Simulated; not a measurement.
# Th2Ga4, a composed functional: a self-consistent calculation at fixed positions

Program: an electronic-structure code (development build), plane waves with its own PAW datasets. The cell is strained, with displaced atoms. It was generated, and needn't be a real material.

## Input

Lengths are in Å, energies in eV and positions fractional. Keys for the starting density, mixing and convergence are left out.

```yaml
crystal:
  lattice:
    - [0.018051, 4.300883, 0.036825]
    - [4.148424, 0.018051, 0.047135]
    - [2.001658, 2.095733, -7.10481]
  atoms:
    - { symbol: Th, position: [0.997091, 0.987797, 0.989646] }
    - { symbol: Th, position: [0.683326, 0.191121, 0.537228] }
    - { symbol: Ga, position: [0.396804, 0.449592, 0.167858] }
    - { symbol: Ga, position: [0.168509, 0.667797, 0.634623] }
    - { symbol: Ga, position: [0.384851, 0.855467, 0.321152] }
    - { symbol: Ga, position: [0.528654, 0.616065, 0.847136] }
kpoints:
  mp_grid: { grid: [3, 3, 2], shift: [0, 0, 0] }
magnetization:
  spin_polarized: false
scf:
  occupations: { method: fermi_dirac, width: 0.0362 }
hamiltonian:
  pseudopotentials: { kind: paw }
  xc:
    exchange: hjs_pbesol
    correlation: pbesol
    exx: { coeff: 0.187, omega: 0.227 }
basis:
  ecutwfc: 420
```

## Result

The hybrid ran on the mesh above. Its free energy and density were then corrected to a 4×5×3 mesh, by adding the change that a PBEsol run showed between the two meshes.

- Free energy: -41194.3981 eV per cell, -6865.7330 eV per atom (its zero depends on the PAW datasets)
- Valence electrons: 76
- k-points at the start of the run: 10
- Spin: not polarised

Electrons near each atom are the smooth valence density's integral over a sphere (radii in Å: Th 1.40, Ga 1.40). The spheres may overlap, only waves up to 11 Å⁻¹ are summed, and the values aren't ionic charges.

| Atom | Electrons |
|---|---|
| Th 1 | 8.50 |
| Th 2 | 8.53 |
| Ga 3 | 12.46 |
| Ga 4 | 12.44 |
| Ga 5 | 12.50 |
| Ga 6 | 12.49 |

Long-wave Fourier components of the smooth valence density, as its integral over the cell times exp(-iG·r), in electrons:

| h k l | d, Å | Re | Im |
|---|---|---|---|
| 0 0 1 | 7.145 | -0.11 | 0.42 |
| 1 0 0 | 4.138 | -17.9 | -14.8 |
| 1 0 1 | 4.098 | -9.16 | 11.2 |
| 0 1 0 | 4.008 | -8.16 | 15.9 |
| 0 1 1 | 3.959 | -11.5 | -7.71 |
| 0 0 2 | 3.572 | -6.36 | -3.01 |
| 1 0 -1 | 3.220 | 3.60 | -6.03 |
| 1 0 2 | 3.165 | 5.36 | -0.44 |
| 0 1 -1 | 3.164 | 0.97 | 3.54 |
| 0 1 2 | 3.093 | 1.27 | 0.84 |
| 1 1 1 | 2.998 | 1.33 | 0.05 |
| 1 -1 0 | 2.973 | -1.71 | 9.04 |
| 1 1 0 | 2.793 | 20.7 | 1.55 |
| 1 -1 1 | 2.749 | 23.8 | 2.88 |

This state isn't known to be the ground state.
